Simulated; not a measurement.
# C2H5, HSE06: a self-consistent calculation at fixed positions

Program: an electronic-structure code (development build), plane waves with its own PAW datasets. The system is an isolated atom, molecule or cluster in a periodic box.

## Input

Lengths are in Å, energies in eV and positions fractional. Keys for the starting density, mixing and convergence are left out.

```yaml
crystal:
  lattice:
    - [9.351828, 0.0, 0.0]
    - [0.0, 10.383034, 0.0]
    - [0.0, 0.0, 10.14974]
  atoms:
    - { symbol: C, position: [0.516190374, 0.549933701, 0.48402288], spin: 1.0 }
    - { symbol: C, position: [0.483363809, 0.42146213, 0.535091089] }
    - { symbol: H, position: [0.444636949, 0.632046055, 0.524935868] }
    - { symbol: H, position: [0.509036318, 0.558648806, 0.376978011] }
    - { symbol: H, position: [0.581977943, 0.367953945, 0.550542767] }
    - { symbol: H, position: [0.42409205, 0.42611796, 0.623021989] }
    - { symbol: H, position: [0.418022057, 0.371375224, 0.463937706] }
kpoints:
  mp_grid: { grid: [1, 1, 1], shift: [0, 0, 0] }
magnetization:
  spin_polarized: true
scf:
  occupations: { method: gaussian, width: 0.1694 }
hamiltonian:
  pseudopotentials: { kind: paw }
  xc: hse06
basis:
  ecutwfc: 420
```

## Result

- Free energy: -580.5814 eV per cell, -82.9402 eV per atom (its zero depends on the PAW datasets)
- Valence electrons: 13
- k-points at the start of the run: 1
- Spin: collinear
- Total spin moment of the cell: about 1.0 μB

Electrons near each atom are the smooth valence density's integral over a sphere (radii in Å: C 1.06, H 0.66). The spheres may overlap, only waves up to 11 Å⁻¹ are summed, and the values aren't ionic charges. The spin moments are the program's own, from other spheres that don't overlap.

| Atom | Electrons | Spin moment, μB |
|---|---|---|
| C 1 | 4.25 | 0.18 |
| C 2 | 4.78 | 0.00 |
| H 3 | 0.80 | 0.00 |
| H 4 | 0.88 | 0.00 |
| H 5 | 0.88 | 0.02 |
| H 6 | 0.93 | 0.00 |
| H 7 | 0.89 | 0.02 |

Long-wave Fourier components of the smooth valence density, as its integral over the cell times exp(-iG·r), in electrons:

| h k l | d, Å | Re | Im |
|---|---|---|---|
| 0 1 0 | 10.383 | -10.7 | -1.36 |
| 0 0 1 | 10.150 | -11.7 | 0.69 |
| 1 0 0 | 9.352 | -11.9 | -0.65 |
| 0 1 1 | 7.258 | 10.6 | 0.73 |
| 0 1 -1 | 7.258 | 8.68 | 1.70 |
| 1 1 0 | 6.949 | 9.55 | 1.63 |
| 1 -1 0 | 6.949 | 10.2 | -0.66 |
| 1 0 1 | 6.878 | 11.0 | -0.04 |
| 1 0 -1 | 6.878 | 10.5 | 1.12 |
| 1 1 1 | 5.734 | -9.78 | -0.97 |
| 1 1 -1 | 5.734 | -7.48 | -1.86 |
| 1 -1 1 | 5.734 | -8.48 | 0.98 |
| 1 -1 -1 | 5.734 | -9.75 | 0.28 |
| 0 2 0 | 5.191 | 5.50 | 1.75 |

This state isn't known to be the ground state.
